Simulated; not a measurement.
# Rb2F6GeTe, a composed functional: a self-consistent calculation at fixed positions

Program: an electronic-structure code (development build), plane waves with its own PAW datasets. The cell is a crystal's, with a point defect. It was generated, and needn't be a real material.

## Input

Lengths are in Å, energies in eV and positions fractional. Keys for the starting density, mixing and convergence are left out.

```yaml
crystal:
  lattice:
    - [6.063051, 1.1e-05, -2.7e-05]
    - [-3.031516, 5.250731, 5.0e-06]
    - [-2.2e-05, -8.0e-06, 4.99006]
  atoms:
    - { symbol: Rb, position: [0.387989, 0.703488, 0.670986] }
    - { symbol: Rb, position: [0.648064, 0.303624, 0.327287] }
    - { symbol: F, position: [0.117686, 0.871372, 0.221115] }
    - { symbol: F, position: [0.135351, 0.309805, 0.205669] }
    - { symbol: F, position: [0.738103, 0.884185, 0.210764] }
    - { symbol: F, position: [0.877746, 0.130157, 0.760107] }
    - { symbol: F, position: [0.29634, 0.164761, 0.790786] }
    - { symbol: F, position: [0.858212, 0.749894, 0.808144] }
    - { symbol: Ge, position: [0.996765, 0.021325, 0.046648] }
    - { symbol: Te, position: [0.072075, 0.045081, 0.558522] }
kpoints:
  mp_grid: { grid: [4, 4, 4], shift: [0.0, 0.0, 0.5] }
magnetization:
  spin_polarized: false
scf:
  occupations: { method: fermi_dirac, width: 0.0628 }
  lower_state_search: "off"
hamiltonian:
  pseudopotentials: { kind: paw }
  xc: { exchange: rpw86, correlation: pbe }
basis:
  ecutwfc: 420
```

## Result

- Free energy: -22841.4876 eV per cell, -2284.1488 eV per atom (its zero depends on the PAW datasets)
- Energy extrapolated to zero smearing: -22841.4456 eV per cell
- Valence electrons: 90
- k-points at the start of the run: 32
- Spin: not polarised

Electrons near each atom are the smooth valence density's integral over a sphere (radii in Å: Rb 1.40, F 0.96, Ge 1.40, Te 1.40). The spheres may overlap, only waves up to 11 Å⁻¹ are summed, and the values aren't ionic charges.

| Atom | Electrons |
|---|---|
| Rb 1 | 7.51 |
| Rb 2 | 7.49 |
| F 3 | 6.93 |
| F 4 | 6.86 |
| F 5 | 6.94 |
| F 6 | 6.94 |
| F 7 | 7.04 |
| F 8 | 6.85 |
| Ge 9 | 16.84 |
| Te 10 | 16.06 |

Long-wave Fourier components of the smooth valence density, as its integral over the cell times exp(-iG·r), in electrons:

| h k l | d, Å | Re | Im |
|---|---|---|---|
| 1 0 0 | 5.251 | 30.0 | -3.97 |
| 1 -1 0 | 5.251 | 34.6 | 2.21 |
| 0 1 0 | 5.251 | 34.7 | -5.92 |
| 0 0 1 | 4.990 | 1.89 | 1.02 |
| 1 0 -1 | 3.617 | 4.28 | 6.20 |
| 1 -1 -1 | 3.617 | 7.53 | -0.88 |
| 0 1 -1 | 3.617 | 5.54 | 0.57 |
| 0 1 1 | 3.617 | 2.30 | 3.78 |
| 1 -1 1 | 3.617 | 5.44 | 5.84 |
| 1 0 1 | 3.617 | 9.89 | 2.46 |
| 2 -1 0 | 3.031 | 18.9 | -2.76 |
| 1 1 0 | 3.031 | 16.2 | -4.23 |
| 1 -2 0 | 3.031 | 20.5 | 1.45 |
| 2 0 0 | 2.625 | 3.26 | -4.21 |

This state isn't known to be the ground state.
